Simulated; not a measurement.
# Ge2Ru2Nd, PBE: a self-consistent calculation at fixed positions

Program: an electronic-structure code (development build), plane waves with its own PAW datasets. The cell is a known structure type with other elements put in, at an estimated volume. It was generated, and needn't be a real material.

## Input

Lengths are in Å, energies in eV and positions fractional. Keys for the starting density, mixing and convergence are left out.

```yaml
crystal:
  lattice:
    - [0.0, 4.361874, 0.0]
    - [4.361874, 0.0, 0.0]
    - [2.180937, 2.180937, -5.066022]
  atoms:
    - { symbol: Ge, position: [0.375, 0.375, 0.25] }
    - { symbol: Ge, position: [0.625, 0.625, 0.75] }
    - { symbol: Ru, position: [0.75, 0.25, 0.5], spin: 2, spin_axis: [1.0, 0.0, 0.0] }
    - { symbol: Ru, position: [0.25, 0.75, 0.5], spin: 2, spin_axis: [-0.5, 0.86602, 0.0] }
    - { symbol: Nd, position: [0.0, 0.0, 0.0], spin: 3, spin_axis: [-0.49999, -0.86603, 0.0] }
kpoints:
  mp_grid: { grid: [5, 5, 4], shift: [0.5, 0.5, 0.5] }
magnetization:
  noncollinear: true
  spin_orbit: false
scf:
  occupations: { method: fermi_dirac }
hamiltonian:
  pseudopotentials: { kind: paw }
  xc: pbe
basis:
  ecutwfc: 420
```

## Result

- Free energy: -27681.2692 eV per cell, -5536.2538 eV per atom (its zero depends on the PAW datasets)
- Energy extrapolated to zero smearing: -27681.1579 eV per cell
- Valence electrons: 74
- k-points at the start of the run: 30
- Spin: spinor wavefunctions
- Total spin moment of the cell: about (1.4, -3.0, 0.0) μB

Electrons near each atom are the smooth valence density's integral over a sphere (radii in Å: Ge 1.40, Ru 1.40, Nd 1.40). The spheres may overlap, only waves up to 11 Å⁻¹ are summed, and the values aren't ionic charges. The spin moments are the program's own, under a smooth weight round each atom that overlaps its neighbours', so an atom can show some of a neighbour's spin and they needn't add up to the total.

| Atom | Electrons | Spin moment (x, y, z), μB |
|---|---|---|
| Ge 1 | 13.28 | 0.00, 0.00, 0.00 |
| Ge 2 | 13.28 | 0.00, 0.00, 0.00 |
| Ru 3 | 15.15 | -0.03, 0.06, 0.00 |
| Ru 4 | 15.15 | -0.03, 0.06, 0.00 |
| Nd 5 | 11.52 | 1.31, -2.76, 0.00 |

Long-wave Fourier components of the smooth valence density, as its integral over the cell times exp(-iG·r), in electrons:

| h k l | d, Å | Re | Im |
|---|---|---|---|
| 0 0 1 | 5.066 | -16.3 | 0.00 |
| 0 1 0 | 4.006 | -6.91 | 0.00 |
| 0 1 1 | 4.006 | -6.92 | 0.00 |
| 1 0 0 | 4.006 | -6.91 | 0.00 |
| 1 0 1 | 4.006 | -6.92 | 0.00 |
| 1 1 1 | 3.084 | 6.60 | 0.00 |
| 1 -1 0 | 3.084 | 6.60 | 0.00 |
| 0 1 2 | 2.670 | 18.3 | 0.00 |
| 0 1 -1 | 2.670 | 18.3 | 0.00 |
| 1 0 2 | 2.670 | 18.3 | 0.00 |
| 1 0 -1 | 2.670 | 18.3 | 0.00 |
| 1 1 0 | 2.635 | 22.4 | 0.00 |
| 1 1 2 | 2.635 | 22.4 | 0.00 |
| 1 -1 1 | 2.635 | 22.4 | 0.00 |

This state isn't known to be the ground state. An open f shell has many self-consistent states, and a run often ends in a higher one.
